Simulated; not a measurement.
# YMoPdGe2, PBE: a self-consistent calculation at fixed positions

Program: an electronic-structure code (development build), plane waves with its own PAW datasets. The cell is a crystal's, with a point defect. It was generated, and needn't be a real material.

## Input

Lengths are in Å, energies in eV and positions fractional. Keys for the starting density, mixing and convergence are left out.

```yaml
crystal:
  lattice:
    - [0.023683, 4.285121, 0.014953]
    - [4.303188, 0.023683, 0.056785]
    - [2.095692, 2.136564, -5.006296]
  atoms:
    - { symbol: "Y", position: [0.988407, 0.996285, 0.007042] }
    - { symbol: Mo, position: [0.718096, 0.223914, 0.521109] }
    - { symbol: Pd, position: [0.213328, 0.729069, 0.530088] }
    - { symbol: Ge, position: [0.416949, 0.365463, 0.237689] }
    - { symbol: Ge, position: [0.593124, 0.641963, 0.744004] }
kpoints:
  mp_grid: { grid: [5, 5, 4], shift: [0.0, 0.5, 0.0] }
magnetization:
  spin_polarized: false
scf:
  occupations: { method: fermi_dirac }
  lower_state_search: "off"
hamiltonian:
  pseudopotentials: { kind: paw }
  xc: pbe
basis:
  ecutwfc: 420
```

## Result

- Free energy: -24369.5076 eV per cell, -4873.9015 eV per atom (its zero depends on the PAW datasets)
- Energy extrapolated to zero smearing: -24369.4559 eV per cell
- Valence electrons: 71
- k-points at the start of the run: 51
- Spin: not polarised

Electrons near each atom are the smooth valence density's integral over a sphere (radii in Å: Y 1.40, Mo 1.40, Pd 1.40, Ge 1.40). The spheres may overlap, only waves up to 11 Å⁻¹ are summed, and the values aren't ionic charges.

| Atom | Electrons |
|---|---|
| Y 1 | 8.78 |
| Mo 2 | 12.84 |
| Pd 3 | 17.54 |
| Ge 4 | 13.27 |
| Ge 5 | 13.59 |

Long-wave Fourier components of the smooth valence density, as its integral over the cell times exp(-iG·r), in electrons:

| h k l | d, Å | Re | Im |
|---|---|---|---|
| 0 0 1 | 5.041 | -17.6 | 4.05 |
| 0 1 0 | 3.995 | -7.68 | 4.55 |
| 1 0 0 | 3.953 | -10.8 | -2.80 |
| 1 0 1 | 3.934 | -5.08 | 3.94 |
| 0 1 1 | 3.919 | -11.5 | -4.76 |
| 1 1 1 | 3.053 | 5.38 | -3.58 |
| 1 -1 0 | 3.019 | 4.25 | -1.35 |
| 0 1 -1 | 2.683 | 19.4 | -4.36 |
| 1 0 -1 | 2.653 | 11.5 | 2.93 |
| 1 1 0 | 2.639 | 23.0 | 6.36 |
| 1 0 2 | 2.636 | 18.1 | -2.52 |
| 0 1 2 | 2.615 | 17.1 | 4.19 |
| 1 -1 1 | 2.606 | 15.9 | -1.76 |
| 1 1 2 | 2.584 | 19.0 | 0.43 |

This state isn't known to be the ground state.
